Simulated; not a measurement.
# S4Cu2Sc2, r2SCAN +U: a self-consistent calculation at fixed positions

Program: an electronic-structure code (development build), plane waves with its own PAW datasets. The cell is strained, with displaced atoms. It was generated, and needn't be a real material. It carries a charge of -1 e.

## Input

Lengths are in Å, energies in eV and positions fractional. Keys for the starting density, mixing and convergence are left out.

```yaml
crystal:
  lattice:
    - [5.404004, 3.171933, 0.042848]
    - [-1.750789, 3.084385, 0.006591]
    - [1.856218, 3.157686, 6.11605]
  atoms:
    - { symbol: S, position: [0.269145, 0.6012, 0.794312] }
    - { symbol: S, position: [0.786723, 0.110117, 0.761707] }
    - { symbol: S, position: [0.208915, 0.865376, 0.250357] }
    - { symbol: S, position: [0.71543, 0.381982, 0.252594] }
    - { symbol: Cu, position: [0.431572, 0.758479, 0.42334] }
    - { symbol: Cu, position: [0.91335, 0.284115, 0.430562] }
    - { symbol: Sc, position: [0.002111, 0.957217, 0.994868] }
    - { symbol: Sc, position: [0.506017, 0.514446, 0.969186] }
kpoints:
  mp_grid: { grid: [3, 5, 3], shift: [0.5, 0.0, 0.5] }
magnetization:
  spin_polarized: true
scf:
  occupations: { method: cold, width: 0.1185 }
hamiltonian:
  pseudopotentials: { kind: paw }
  xc: r2scan
  hubbard:
    projectors: all-electron-ortho-atomic
    sites: [{ species: Cu, l: d, u_eff: 6.81 }]
total_charge: -1
basis:
  ecutwfc: 500
```

## Result

- Free energy: -21165.0100 eV per cell, -2645.6263 eV per atom (its zero depends on the PAW datasets)
- Energy extrapolated to zero smearing: -21165.0084 eV per cell
- Valence electrons: 85
- k-points at the start of the run: 23
- Spin: collinear, with every site's spin moment under 0.01 μB

Electrons near each atom are the smooth valence density's integral over a sphere (radii in Å: S 1.32, Cu 1.40, Sc 1.40). The spheres may overlap, only waves up to 11 Å⁻¹ are summed, and the values aren't ionic charges.

| Atom | Electrons |
|---|---|
| S 1 | 5.76 |
| S 2 | 5.82 |
| S 3 | 5.65 |
| S 4 | 5.77 |
| Cu 5 | 18.87 |
| Cu 6 | 19.21 |
| Sc 7 | 9.97 |
| Sc 8 | 9.92 |

Long-wave Fourier components of the smooth valence density, as the integral over the cell of the density times exp(-iG·r), in electrons:

| h k l | d, Å | Re | Im |
|---|---|---|---|
| 0 0 1 | 6.091 | -11.6 | -13.7 |
| 1 0 1 | 5.602 | 0.97 | -2.63 |
| 1 0 0 | 5.541 | -0.21 | 1.92 |
| 1 0 2 | 3.429 | 0.70 | -2.59 |
| 0 1 1 | 3.408 | 2.69 | 3.05 |
| 0 1 0 | 3.402 | -3.03 | 2.96 |
| 1 0 -1 | 3.387 | 0.25 | -2.12 |
| 2 0 1 | 3.132 | 3.57 | -28.4 |
| 1 1 1 | 3.106 | -14.8 | 22.7 |
| 1 -1 0 | 3.067 | -9.97 | 22.5 |
| 0 0 2 | 3.045 | 19.7 | 28.2 |
| 2 0 2 | 2.801 | 10.5 | 27.9 |
| 1 1 2 | 2.778 | 30.0 | -4.11 |
| 2 0 0 | 2.771 | 19.0 | 22.1 |

This state isn't known to be the ground state.
